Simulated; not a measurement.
# PdPtF6, PBE +U with spin-orbit coupling: a self-consistent calculation at fixed positions

Program: an electronic-structure code (development build), plane waves with its own PAW datasets. The cell is strained, with displaced atoms. It was generated, and needn't be a real material.

## Input

Lengths are in Å, energies in eV and positions fractional. Keys for the starting density, mixing and convergence are left out.

```yaml
crystal:
  lattice:
    - [5.050279, 0.046457, -0.083642]
    - [-2.484907, 4.282291, 0.062604]
    - [-0.106048, -2.847612, 4.697742]
  atoms:
    - { symbol: Pd, position: [0.023701, 0.011991, 0.017015], spin: 1, spin_axis: [0.99982, 0.0092, -0.01656] }
    - { symbol: Pt, position: [0.489738, 0.991965, 0.512648] }
    - { symbol: F, position: [0.276549, 0.161085, 0.744652] }
    - { symbol: F, position: [0.599743, 0.857654, 0.754998] }
    - { symbol: F, position: [0.914086, 0.473775, 0.762869] }
    - { symbol: F, position: [0.729285, 0.829369, 0.256341] }
    - { symbol: F, position: [0.45682, 0.165, 0.243934] }
    - { symbol: F, position: [0.130893, 0.528159, 0.263587] }
kpoints:
  mp_grid: { grid: [4, 5, 4], shift: [0.0, 0.0, 0.5] }
magnetization:
  noncollinear: true
  spin_orbit: true
scf:
  occupations: { method: fermi_dirac }
hamiltonian:
  pseudopotentials: { kind: paw_fr }
  xc: pbe
  hubbard:
    projectors: all-electron-ortho-atomic
    sites: [{ species: Pd, l: d, u_eff: 2.31 }]
basis:
  ecutwfc: 420
```

## Result

- Free energy: -24375.1162 eV per cell, -3046.8895 eV per atom (its zero depends on the PAW datasets)
- Energy extrapolated to zero smearing: -24375.1155 eV per cell
- Valence electrons: 78
- k-points at the start of the run: 80
- Spin: spinor wavefunctions
- Total spin moment of the cell: about (1.9, -0.1, 0.0) μB

Electrons near each atom are the smooth valence density's integral over a sphere (radii in Å: Pd 1.40, Pt 1.40, F 0.96). The spheres may overlap, only waves up to 11 Å⁻¹ are summed, and the values aren't ionic charges. The spin moments are the program's own, under a smooth weight round each atom that overlaps its neighbours', so an atom can show some of a neighbour's spin and they needn't add up to the total.

| Atom | Electrons | Spin moment (x, y, z), μB |
|---|---|---|
| Pd 1 | 17.08 | 1.31, 0.01, -0.02 |
| Pt 2 | 17.53 | 0.09, -0.04, 0.00 |
| F 3 | 6.74 | 0.12, -0.01, 0.00 |
| F 4 | 6.74 | 0.10, -0.01, 0.00 |
| F 5 | 6.68 | 0.12, -0.01, -0.01 |
| F 6 | 6.67 | 0.11, -0.01, 0.00 |
| F 7 | 6.68 | 0.14, 0.00, 0.00 |
| F 8 | 6.78 | 0.12, -0.01, -0.01 |

Eigenvalues of the Hubbard occupation matrices (spin and orbital together):

- Pd 1 4d: 0.26 0.27 0.96 0.96 0.98 0.99 0.99 0.99 0.99 0.99

Long-wave Fourier components of the smooth valence density, as the integral over the cell of the density times exp(-iG·r), in electrons:

| h k l | d, Å | Re | Im |
|---|---|---|---|
| 0 0 1 | 4.710 | 0.47 | -0.45 |
| 1 -1 0 | 4.170 | -2.33 | -0.02 |
| 1 0 0 | 4.165 | -2.71 | -2.22 |
| 0 1 -1 | 4.106 | -1.79 | -2.50 |
| 1 0 -1 | 3.770 | 26.0 | 0.07 |
| 0 1 0 | 3.693 | 26.3 | -0.58 |
| 1 -1 1 | 3.631 | 25.9 | -3.56 |
| 1 -1 -1 | 2.781 | 18.9 | 0.76 |
| 1 0 1 | 2.720 | 19.1 | -0.79 |
| 0 1 -2 | 2.717 | 20.1 | 5.32 |
| 2 -1 0 | 2.524 | 5.22 | 0.74 |
| 1 1 -1 | 2.515 | 3.03 | 2.22 |
| 1 -2 1 | 2.475 | 5.05 | -0.83 |
| 1 0 -2 | 2.402 | 4.55 | -3.06 |

This state isn't known to be the ground state.
